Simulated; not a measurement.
# Cs2Ag4Cl6, PBE: a self-consistent calculation at fixed positions

Program: an electronic-structure code (development build), plane waves with its own PAW datasets. The cell is a known structure type with other elements put in, at an estimated volume. It was generated, and needn't be a real material.

## Input

Lengths are in Å, energies in eV and positions fractional. Keys for the starting density, mixing and convergence are left out.

```yaml
crystal:
  lattice:
    - [4.85828, 6.080113, 0.0]
    - [4.85828, -6.080113, 0.0]
    - [0.0, 0.0, -5.723086]
  atoms:
    - { symbol: Cs, position: [0.6846, 0.3154, 0.75] }
    - { symbol: Cs, position: [0.3154, 0.6846, 0.25] }
    - { symbol: Ag, position: [0.8358, 0.8358, 0.0] }
    - { symbol: Ag, position: [0.1642, 0.1642, 0.5] }
    - { symbol: Ag, position: [0.1642, 0.1642, 0.0] }
    - { symbol: Ag, position: [0.8358, 0.8358, 0.5] }
    - { symbol: Cl, position: [0.1133, 0.8867, 0.75] }
    - { symbol: Cl, position: [0.8867, 0.1133, 0.25] }
    - { symbol: Cl, position: [0.5992, 0.831, 0.75] }
    - { symbol: Cl, position: [0.4008, 0.169, 0.25] }
    - { symbol: Cl, position: [0.831, 0.5992, 0.25] }
    - { symbol: Cl, position: [0.169, 0.4008, 0.75] }
kpoints:
  mp_grid: { grid: [3, 3, 3], shift: [0.5, 0.5, 0.5] }
magnetization:
  spin_polarized: false
scf:
  occupations: { method: cold, width: 0.0304 }
  lower_state_search: "off"
hamiltonian:
  pseudopotentials: { kind: paw }
  xc: pbe
basis:
  ecutwfc: 420
```

## Result

- Free energy: -48190.3410 eV per cell, -4015.8618 eV per atom (its zero depends on the PAW datasets)
- Energy extrapolated to zero smearing: -48190.3410 eV per cell
- Valence electrons: 136
- k-points at the start of the run: 8
- Spin: not polarised

Electrons near each atom are the smooth valence density's integral over a sphere (radii in Å: Cs 1.40, Ag 1.40, Cl 1.28). The spheres may overlap, only waves up to 11 Å⁻¹ are summed, and the values aren't ionic charges.

| Atom | Electrons |
|---|---|
| Cs 1 | 6.68 |
| Cs 2 | 6.68 |
| Ag 3 | 18.28 |
| Ag 4 | 18.28 |
| Ag 5 | 18.28 |
| Ag 6 | 18.28 |
| Cl 7 | 6.30 |
| Cl 8 | 6.30 |
| Cl 9 | 6.35 |
| Cl 10 | 6.35 |
| Cl 11 | 6.35 |
| Cl 12 | 6.35 |

Long-wave Fourier components of the smooth valence density, as its integral over the cell times exp(-iG·r), in electrons:

| h k l | d, Å | Re | Im |
|---|---|---|---|
| 0 1 0 | 7.591 | 35.9 | 0.00 |
| 1 0 0 | 7.591 | 35.9 | 0.00 |
| 1 -1 0 | 6.080 | 63.3 | 0.00 |
| 1 1 0 | 4.858 | -28.0 | 0.00 |
| 0 1 1 | 4.570 | -0.19 | 0.00 |
| 0 1 -1 | 4.570 | 0.19 | 0.00 |
| 1 0 1 | 4.570 | 0.19 | 0.00 |
| 1 0 -1 | 4.570 | -0.19 | 0.00 |
| 1 -1 1 | 4.167 | -2.84 | 0.00 |
| 1 -1 -1 | 4.167 | 2.84 | 0.00 |
| 0 2 0 | 3.795 | -34.0 | 0.00 |
| 2 0 0 | 3.795 | -34.0 | 0.00 |
| 1 -2 0 | 3.741 | 35.2 | 0.00 |
| 2 -1 0 | 3.741 | 35.2 | 0.00 |

This state isn't known to be the ground state.
